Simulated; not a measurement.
# Sr2ZnN2, r2SCAN: a self-consistent calculation at fixed positions

Program: an electronic-structure code (development build), plane waves with its own PAW datasets. The cell is strained, with displaced atoms. It was generated, and needn't be a real material.

## Input

Lengths are in Å, energies in eV and positions fractional. Keys for the starting density, mixing and convergence are left out.

```yaml
crystal:
  lattice:
    - [0.015651, 3.84614, -0.038364]
    - [3.89329, 0.015651, 0.008276]
    - [1.940593, 1.995229, -6.536152]
  atoms:
    - { symbol: Sr, position: [0.340647, 0.33536, 0.320881] }
    - { symbol: Sr, position: [0.676122, 0.663968, 0.682394] }
    - { symbol: Zn, position: [0.986278, 0.004232, 0.00276] }
    - { symbol: "N", position: [0.135778, 0.13653, 0.719344] }
    - { symbol: "N", position: [0.849801, 0.844556, 0.284049] }
kpoints:
  mp_grid: { grid: [5, 5, 3], shift: [0.5, 0.0, 0.0] }
magnetization:
  spin_polarized: false
scf:
  occupations: { method: fermi_dirac }
  lower_state_search: "off"
hamiltonian:
  pseudopotentials: { kind: paw }
  xc: r2scan
basis:
  ecutwfc: 500
```

## Result

- Free energy: -11209.0983 eV per cell, -2241.8197 eV per atom (its zero depends on the PAW datasets)
- Energy extrapolated to zero smearing: -11209.0981 eV per cell
- Valence electrons: 42
- k-points at the start of the run: 38
- Spin: not polarised

Electrons near each atom are the smooth valence density's integral over a sphere (radii in Å: Sr 1.40, Zn 1.40, N 1.02). The spheres may overlap, only waves up to 11 Å⁻¹ are summed, and the values aren't ionic charges.

| Atom | Electrons |
|---|---|
| Sr 1 | 8.07 |
| Sr 2 | 8.08 |
| Zn 3 | 11.97 |
| N 4 | 4.77 |
| N 5 | 4.78 |

Long-wave Fourier components of the smooth valence density, as the integral over the cell of the density times exp(-iG·r), in electrons:

| h k l | d, Å | Re | Im |
|---|---|---|---|
| 0 0 1 | 6.520 | 2.05 | -0.09 |
| 0 1 0 | 3.735 | 8.44 | 0.04 |
| 0 1 1 | 3.726 | 8.25 | -0.09 |
| 1 0 1 | 3.708 | 7.92 | 1.25 |
| 1 0 0 | 3.669 | 8.72 | 1.33 |
| 0 0 2 | 3.260 | -5.11 | -0.02 |
| 1 0 2 | 2.909 | 11.0 | -0.36 |
| 0 1 -1 | 2.906 | 11.0 | -0.40 |
| 0 1 2 | 2.894 | 11.1 | -0.89 |
| 1 0 -1 | 2.852 | 10.9 | 0.14 |
| 1 1 1 | 2.747 | 22.6 | 0.45 |
| 1 -1 0 | 2.725 | 22.4 | 0.37 |
| 1 1 2 | 2.542 | 3.97 | 0.29 |
| 1 -1 1 | 2.530 | 3.19 | 0.94 |

This state isn't known to be the ground state.
